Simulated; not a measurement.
# F11NaZr2AgAu, PBE: a self-consistent calculation at fixed positions

Program: an electronic-structure code (development build), plane waves with its own PAW datasets. The cell is a crystal's, with a point defect. It was generated, and needn't be a real material.

## Input

Lengths are in Å, energies in eV and positions fractional. Keys for the starting density, mixing and convergence are left out.

```yaml
crystal:
  lattice:
    - [8.235046, 0.004849, -0.086252]
    - [-0.689455, 5.923838, -0.104062]
    - [-2.319378, -2.072567, 5.362314]
  atoms:
    - { symbol: F, position: [0.362934, 0.738445, 0.610058] }
    - { symbol: F, position: [0.646697, 0.242145, 0.396261] }
    - { symbol: F, position: [0.011784, 0.342921, 0.350827] }
    - { symbol: F, position: [0.99465, 0.643504, 0.658362] }
    - { symbol: Na, position: [0.009818, 0.992889, 0.999861] }
    - { symbol: F, position: [0.52106, 0.518724, 0.042585] }
    - { symbol: F, position: [0.311025, 0.25492, 0.526827] }
    - { symbol: F, position: [0.68737, 0.76017, 0.452051] }
    - { symbol: Zr, position: [0.229568, 0.490821, 0.720982] }
    - { symbol: Zr, position: [0.752509, 0.474258, 0.244287] }
    - { symbol: F, position: [0.100665, 0.242946, 0.844358] }
    - { symbol: F, position: [0.886328, 0.738138, 0.166466] }
    - { symbol: F, position: [0.707498, 0.185296, 0.943509] }
    - { symbol: F, position: [0.279331, 0.806522, 0.044929] }
    - { symbol: Ag, position: [0.489163, 0.993256, 0.496629] }
    - { symbol: Au, position: [0.400724, 0.08031, 0.983616] }
kpoints:
  mp_grid: { grid: [3, 4, 4], shift: [0.0, 0.5, 0.5] }
magnetization:
  spin_polarized: false
scf:
  occupations: { method: fermi_dirac }
  lower_state_search: "off"
hamiltonian:
  pseudopotentials: { kind: paw }
  xc: pbe
basis:
  ecutwfc: 420
```

## Result

- Free energy: -39497.9007 eV per cell, -2468.6188 eV per atom (its zero depends on the PAW datasets)
- Energy extrapolated to zero smearing: -39497.8997 eV per cell
- Valence electrons: 148
- k-points at the start of the run: 24
- Spin: not polarised

Electrons near each atom are the smooth valence density's integral over a sphere (radii in Å: F 0.96, Na 1.40, Zr 1.40, Ag 1.40, Au 1.40). The spheres may overlap, only waves up to 11 Å⁻¹ are summed, and the values aren't ionic charges.

| Atom | Electrons |
|---|---|
| F 1 | 6.69 |
| F 2 | 6.68 |
| F 3 | 6.73 |
| F 4 | 6.71 |
| Na 5 | 8.23 |
| F 6 | 6.76 |
| F 7 | 6.75 |
| F 8 | 6.72 |
| Zr 9 | 10.07 |
| Zr 10 | 10.27 |
| F 11 | 6.66 |
| F 12 | 6.68 |
| F 13 | 6.72 |
| F 14 | 6.75 |
| Ag 15 | 17.97 |
| Au 16 | 17.77 |

Long-wave Fourier components of the smooth valence density, as its integral over the cell times exp(-iG·r), in electrons:

| h k l | d, Å | Re | Im |
|---|---|---|---|
| 1 0 0 | 7.339 | -21.0 | -10.4 |
| 1 0 -1 | 5.638 | -19.3 | -8.06 |
| 0 1 0 | 5.483 | 11.3 | -8.11 |
| 0 0 1 | 5.298 | 1.23 | -0.81 |
| 1 -1 0 | 5.079 | -20.7 | -13.9 |
| 0 1 -1 | 4.835 | 7.72 | -9.04 |
| 1 1 -1 | 4.399 | 41.9 | -0.63 |
| 2 0 -1 | 3.940 | -3.19 | 7.77 |
| 1 1 0 | 3.925 | -23.1 | -4.42 |
| 1 -1 1 | 3.752 | -2.30 | -18.5 |
| 2 0 0 | 3.669 | 10.4 | 9.65 |
| 1 0 1 | 3.605 | 35.5 | -3.62 |
| 1 -1 -1 | 3.586 | 30.2 | -13.0 |
| 2 -1 0 | 3.505 | 35.3 | 13.0 |

This state isn't known to be the ground state.
